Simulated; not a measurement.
# PdPtF6, PBE: a self-consistent calculation at fixed positions

Program: an electronic-structure code (development build), plane waves with its own PAW datasets. The cell is a slab in vacuum. It was generated, and needn't be a real material.

## Input

Lengths are in Å, energies in eV and positions fractional. Keys for the starting density, mixing and convergence are left out.

```yaml
crystal:
  lattice:
    - [5.693837, 0.0, 0.0]
    - [-2.462705, -4.577946, 0.0]
    - [0.0, 0.0, 21.80643521]
  atoms:
    - { symbol: Pd, position: [0.18923, 0.857747, 0.52048126] }
    - { symbol: Pt, position: [0.540535, 0.519609, 0.43328907] }
    - { symbol: F, position: [0.868808, 0.017757, 0.55295603] }
    - { symbol: F, position: [0.792711, 0.439709, 0.46922972] }
    - { symbol: F, position: [0.760906, 0.946968, 0.4224474] }
    - { symbol: F, position: [0.390904, 0.58959, 0.52227663] }
    - { symbol: F, position: [0.428963, 0.116723, 0.57755261] }
    - { symbol: F, position: [0.250074, 0.028989, 0.44499665] }
kpoints:
  mp_grid: { grid: [4, 4, 1], shift: [0.5, 0.5, 0.0] }
magnetization:
  spin_polarized: false
scf:
  occupations: { method: fermi_dirac }
hamiltonian:
  pseudopotentials: { kind: paw }
  xc: pbe
basis:
  ecutwfc: 420
```

## Result

- Free energy: -24333.1845 eV per cell, -3041.6481 eV per atom (its zero depends on the PAW datasets)
- Energy extrapolated to zero smearing: -24333.0367 eV per cell
- Valence electrons: 78
- k-points at the start of the run: 8
- Spin: not polarised

Electrons near each atom are the smooth valence density's integral over a sphere (radii in Å: Pd 1.40, Pt 1.40, F 0.96). The spheres may overlap, only waves up to 11 Å⁻¹ are summed, and the values aren't ionic charges.

| Atom | Electrons |
|---|---|
| Pd 1 | 17.29 |
| Pt 2 | 16.83 |
| F 3 | 6.46 |
| F 4 | 6.67 |
| F 5 | 6.60 |
| F 6 | 6.55 |
| F 7 | 6.59 |
| F 8 | 6.70 |

Long-wave Fourier components of the smooth valence density, as the integral over the cell of the density times exp(-iG·r), in electrons:

| h k l | d, Å | Re | Im |
|---|---|---|---|
| 0 0 1 | 21.806 | -73.1 | -5.28 |
| 0 0 2 | 10.903 | 59.5 | 9.02 |
| 0 0 3 | 7.269 | -40.4 | -10.2 |
| 0 0 4 | 5.452 | 19.8 | 8.44 |
| 1 0 0 | 5.014 | -12.7 | -5.82 |
| 1 0 1 | 4.887 | 16.7 | 10.2 |
| 1 0 -1 | 4.887 | 5.48 | 2.54 |
| 1 -1 0 | 4.652 | 10.2 | -14.4 |
| 0 1 0 | 4.578 | 7.31 | 9.84 |
| 1 0 2 | 4.556 | -16.6 | -14.8 |
| 1 0 -2 | 4.556 | 3.44 | -0.87 |
| 1 -1 1 | 4.550 | -8.05 | 7.03 |
| 1 -1 -1 | 4.550 | -9.39 | 20.8 |
| 0 1 1 | 4.480 | -5.46 | -3.47 |

This state isn't known to be the ground state.
